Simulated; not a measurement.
# In2O4BrEr, r2SCAN: a self-consistent calculation at fixed positions

Program: an electronic-structure code (development build), plane waves with its own PAW datasets. The cell is a known structure type with other elements put in, then strained and with its atoms displaced. It was generated, and needn't be a real material.

## Input

Lengths are in Å, energies in eV and positions fractional. Keys for the starting density, mixing and convergence are left out.

```yaml
crystal:
  lattice:
    - [3.772281, 0.00156, -0.021354]
    - [0.00156, 3.717684, -0.04925]
    - [-0.050576, -0.116649, 9.142827]
  atoms:
    - { symbol: In, position: [0.486872, 0.512834, 0.716015] }
    - { symbol: In, position: [0.478598, 0.533237, 0.269862] }
    - { symbol: O, position: [0.496057, 0.996044, 0.852862] }
    - { symbol: O, position: [0.941741, 0.521042, 0.866523] }
    - { symbol: O, position: [0.486873, 0.020252, 0.146818] }
    - { symbol: O, position: [0.990196, 0.520524, 0.162223] }
    - { symbol: Br, position: [0.972746, 0.95966, 0.512569] }
    - { symbol: Er, position: [0.014588, 0.002828, 0.990136] }
kpoints:
  mp_grid: { grid: [5, 5, 2], shift: [0.5, 0.0, 0.5] }
magnetization:
  spin_polarized: false
scf:
  occupations: { method: cold, width: 0.0832 }
  lower_state_search: standard
hamiltonian:
  pseudopotentials: { kind: paw }
  xc: r2scan
basis:
  ecutwfc: 500
```

## Result

- Free energy: -28390.9881 eV per cell, -3548.8735 eV per atom (its zero depends on the PAW datasets)
- Energy extrapolated to zero smearing: -28390.9894 eV per cell
- Valence electrons: 79
- k-points at the start of the run: 25
- Spin: not polarised

Electrons near each atom are the smooth valence density's integral over a sphere (radii in Å: In 1.40, O 0.95, Br 1.40, Er 1.40). The spheres may overlap, only waves up to 11 Å⁻¹ are summed, and the values aren't ionic charges.

| Atom | Electrons |
|---|---|
| In 1 | 11.28 |
| In 2 | 11.46 |
| O 3 | 5.68 |
| O 4 | 5.71 |
| O 5 | 5.68 |
| O 6 | 5.68 |
| Br 7 | 6.05 |
| Er 8 | 20.12 |

Long-wave Fourier components of the smooth valence density, as its integral over the cell times exp(-iG·r), in electrons:

| h k l | d, Å | Re | Im |
|---|---|---|---|
| 0 0 1 | 9.140 | 24.5 | 0.97 |
| 0 0 2 | 4.570 | -2.15 | 0.32 |
| 1 0 0 | 3.772 | 2.51 | -1.13 |
| 0 1 0 | 3.717 | 2.93 | 4.02 |
| 1 0 -1 | 3.501 | 16.4 | -1.28 |
| 0 1 -1 | 3.475 | 14.7 | -2.86 |
| 1 0 1 | 3.473 | 13.0 | -0.23 |
| 0 1 1 | 3.412 | 15.5 | 0.66 |
| 0 0 3 | 3.047 | 1.86 | 6.75 |
| 1 0 -2 | 2.925 | 31.8 | -2.24 |
| 0 1 -2 | 2.921 | 31.1 | -3.92 |
| 1 0 2 | 2.893 | 28.7 | 3.25 |
| 0 1 2 | 2.848 | 28.9 | 0.35 |
| 1 1 0 | 2.648 | 12.1 | -1.74 |

This state isn't known to be the ground state.
